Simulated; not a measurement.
# Ir2LiO6Ag3, a composed functional: a self-consistent calculation at fixed positions

Program: an electronic-structure code (development build), plane waves with its own PAW datasets. The cell matches entry 7700108 of the Crystallography Open Database, at 0.984 times its volume per atom.

## Input

Lengths are in Å, energies in eV and positions fractional. Keys for the starting density, mixing and convergence are left out.

```yaml
crystal:
  lattice:
    - [2.62906, 4.550317, 0.0]
    - [2.62906, -4.550317, 0.0]
    - [1.789831, 0.0, -6.215267]
  atoms:
    - { symbol: Ir, position: [0.3339, 0.6661, 0.0] }
    - { symbol: Ir, position: [0.6661, 0.3339, 0.0] }
    - { symbol: Li, position: [0.0, 0.0, 0.0] }
    - { symbol: O, position: [0.405, 0.405, 0.81] }
    - { symbol: O, position: [0.595, 0.595, 0.19] }
    - { symbol: O, position: [0.727, 0.063, 0.834] }
    - { symbol: O, position: [0.937, 0.273, 0.166] }
    - { symbol: O, position: [0.273, 0.937, 0.166] }
    - { symbol: O, position: [0.063, 0.727, 0.834] }
    - { symbol: Ag, position: [0.832, 0.168, 0.5] }
    - { symbol: Ag, position: [0.168, 0.832, 0.5] }
    - { symbol: Ag, position: [0.5, 0.5, 0.5] }
kpoints:
  mp_grid: { grid: [4, 4, 3], shift: [0.0, 0.0, 0.5] }
magnetization:
  spin_polarized: false
scf:
  occupations: { method: gaussian, width: 0.1296 }
  lower_state_search: "off"
hamiltonian:
  pseudopotentials: { kind: paw }
  xc: { exchange: r2scan, correlation: pbesol }
basis:
  ecutwfc: 500
```

## Result

- Free energy: -50380.2128 eV per cell, -4198.3511 eV per atom (its zero depends on the PAW datasets)
- Energy extrapolated to zero smearing: -50380.1694 eV per cell
- Valence electrons: 130
- k-points at the start of the run: 17
- Spin: not polarised

Electrons near each atom are the smooth valence density's integral over a sphere (radii in Å: Ir 1.40, Li 1.40, O 0.95, Ag 1.40). The spheres may overlap, only waves up to 11 Å⁻¹ are summed, and the values aren't ionic charges.

| Atom | Electrons |
|---|---|
| Ir 1 | 16.20 |
| Ir 2 | 16.20 |
| Li 3 | 3.57 |
| O 4 | 5.75 |
| O 5 | 5.75 |
| O 6 | 5.74 |
| O 7 | 5.74 |
| O 8 | 5.74 |
| O 9 | 5.74 |
| Ag 10 | 18.13 |
| Ag 11 | 18.13 |
| Ag 12 | 18.44 |

Long-wave Fourier components of the smooth valence density, as its integral over the cell times exp(-iG·r), in electrons:

| h k l | d, Å | Re | Im |
|---|---|---|---|
| 0 0 1 | 6.215 | -3.68 | 0.00 |
| 1 -1 0 | 4.550 | -11.3 | 0.00 |
| 0 1 0 | 4.418 | -11.3 | 0.00 |
| 1 0 0 | 4.418 | -11.3 | 0.00 |
| 0 1 1 | 4.099 | -9.06 | 0.00 |
| 1 0 1 | 4.099 | -9.06 | 0.00 |
| 1 -1 1 | 3.671 | -10.3 | 0.00 |
| 1 -1 -1 | 3.671 | -10.3 | 0.00 |
| 0 1 -1 | 3.249 | -7.59 | 0.00 |
| 1 0 -1 | 3.249 | -7.59 | 0.00 |
| 0 0 2 | 3.108 | 45.4 | 0.00 |
| 0 1 2 | 2.892 | -7.13 | 0.00 |
| 1 0 2 | 2.892 | -7.13 | 0.00 |
| 1 1 1 | 2.605 | -32.3 | 0.00 |

This state isn't known to be the ground state.
